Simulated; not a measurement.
# O4PrCrBi2, PBEsol: a self-consistent calculation at fixed positions

Program: an electronic-structure code (development build), plane waves with its own PAW datasets. The cell is a known structure type with other elements put in, then strained and with its atoms displaced. It was generated, and needn't be a real material.

## Input

Lengths are in Å, energies in eV and positions fractional. Keys for the starting density, mixing and convergence are left out.

```yaml
crystal:
  lattice:
    - [3.853663, 0.004316, 0.004906]
    - [0.004316, 3.854258, -0.002486]
    - [0.011271, -0.005711, 8.842788]
  atoms:
    - { symbol: O, position: [0.479726, 0.966194, 0.835513] }
    - { symbol: O, position: [0.064708, 0.518226, 0.820961] }
    - { symbol: O, position: [0.477172, 0.972691, 0.166499] }
    - { symbol: O, position: [0.954152, 0.509964, 0.159543] }
    - { symbol: Pr, position: [0.020563, 0.945332, 0.006796] }
    - { symbol: Cr, position: [0.987707, 0.99962, 0.493637] }
    - { symbol: Bi, position: [0.523289, 0.493428, 0.712493] }
    - { symbol: Bi, position: [0.539415, 0.502333, 0.269278] }
kpoints:
  mp_grid: { grid: [5, 5, 2], shift: [0.5, 0.5, 0.0] }
magnetization:
  spin_polarized: false
scf:
  occupations: { method: fermi_dirac }
  lower_state_search: "off"
hamiltonian:
  pseudopotentials: { kind: paw }
  xc: pbesol
basis:
  ecutwfc: 420
```

## Result

- Free energy: -36913.3301 eV per cell, -4614.1663 eV per atom (its zero depends on the PAW datasets)
- Energy extrapolated to zero smearing: -36912.9469 eV per cell
- Valence electrons: 81
- k-points at the start of the run: 26
- Spin: not polarised

Electrons near each atom are the smooth valence density's integral over a sphere (radii in Å: O 0.95, Pr 1.40, Cr 1.40, Bi 1.40). The spheres may overlap, only waves up to 11 Å⁻¹ are summed, and the values aren't ionic charges.

| Atom | Electrons |
|---|---|
| O 1 | 5.68 |
| O 2 | 5.72 |
| O 3 | 5.76 |
| O 4 | 5.85 |
| Pr 5 | 10.60 |
| Cr 6 | 12.77 |
| Bi 7 | 12.96 |
| Bi 8 | 13.26 |

Long-wave Fourier components of the smooth valence density, as its integral over the cell times exp(-iG·r), in electrons:

| h k l | d, Å | Re | Im |
|---|---|---|---|
| 0 0 1 | 8.843 | 4.96 | -0.97 |
| 0 0 2 | 4.421 | -10.8 | -2.66 |
| 0 1 0 | 3.854 | -1.82 | 5.14 |
| 1 0 0 | 3.854 | -1.50 | 1.75 |
| 1 0 1 | 3.536 | 3.20 | -3.63 |
| 0 1 -1 | 3.535 | -0.43 | 4.54 |
| 0 1 1 | 3.531 | -0.05 | 2.95 |
| 1 0 -1 | 3.530 | -4.25 | -2.52 |
| 0 0 3 | 2.948 | -13.6 | -1.92 |
| 1 0 2 | 2.909 | 30.6 | -0.40 |
| 0 1 -2 | 2.907 | 29.0 | -1.69 |
| 0 1 2 | 2.904 | 28.3 | 3.32 |
| 1 0 -2 | 2.901 | 25.7 | -2.75 |
| 1 1 0 | 2.728 | 11.5 | -2.34 |

This state isn't known to be the ground state.
